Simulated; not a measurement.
# PTi, B3LYP: a self-consistent calculation at fixed positions

Program: an electronic-structure code (development build), plane waves with its own PAW datasets. The cell is a crystal's, with a point defect. It was generated, and needn't be a real material.

## Input

Lengths are in Å, energies in eV and positions fractional. Keys for the starting density, mixing and convergence are left out.

```yaml
crystal:
  lattice:
    - [-0.002434, 3.439277, 0.026163]
    - [3.435114, -0.002434, 0.001548]
    - [1.715125, 1.697886, -2.688002]
  atoms:
    - { symbol: P, position: [0.401856, 0.445721, 0.179389] }
    - { symbol: Ti, position: [0.97887, 0.976608, 0.032248], spin: 1.0 }
kpoints:
  mp_grid: { grid: [6, 6, 7], shift: [0, 0, 0] }
magnetization:
  spin_polarized: true
scf:
  occupations: { method: fermi_dirac, width: 0.017 }
hamiltonian:
  pseudopotentials: { kind: paw }
  xc: b3lyp
basis:
  ecutwfc: 420
```

## Result

- Free energy: -3266.5391 eV per cell, -1633.2696 eV per atom (its zero depends on the PAW datasets)
- Energy extrapolated to zero smearing: -3266.5391 eV per cell
- Valence electrons: 17
- k-points at the start of the run: 128
- Spin: collinear, with every site's spin moment under 0.01 μB

Electrons near each atom are the smooth valence density's integral over a sphere (radii in Å: P 1.39, Ti 1.40). The spheres may overlap, only waves up to 11 Å⁻¹ are summed, and the values aren't ionic charges.

| Atom | Electrons |
|---|---|
| P 1 | 5.01 |
| Ti 2 | 11.13 |

Long-wave Fourier components of the smooth valence density, as its integral over the cell times exp(-iG·r), in electrons:

| h k l | d, Å | Re | Im |
|---|---|---|---|
| 1 0 0 | 2.921 | 5.63 | -0.13 |
| 0 1 0 | 2.900 | 5.35 | 0.44 |
| 0 1 1 | 2.898 | 5.87 | 0.91 |
| 1 0 1 | 2.881 | 5.53 | 0.39 |
| 0 0 1 | 2.702 | 7.18 | -2.63 |
| 1 -1 0 | 2.432 | 6.93 | 0.19 |
| 1 1 1 | 2.429 | 6.94 | 0.29 |
| 1 -1 -1 | 1.817 | 4.12 | 0.89 |
| 1 1 0 | 1.816 | 4.05 | 1.22 |
| 1 -1 1 | 1.798 | 4.05 | -0.93 |
| 1 1 2 | 1.796 | 4.10 | -0.60 |
| 2 0 1 | 1.720 | 3.81 | 0.24 |
| 0 2 1 | 1.718 | 3.80 | 0.34 |
| 1 0 -1 | 1.606 | 3.24 | 1.32 |

This state isn't known to be the ground state.
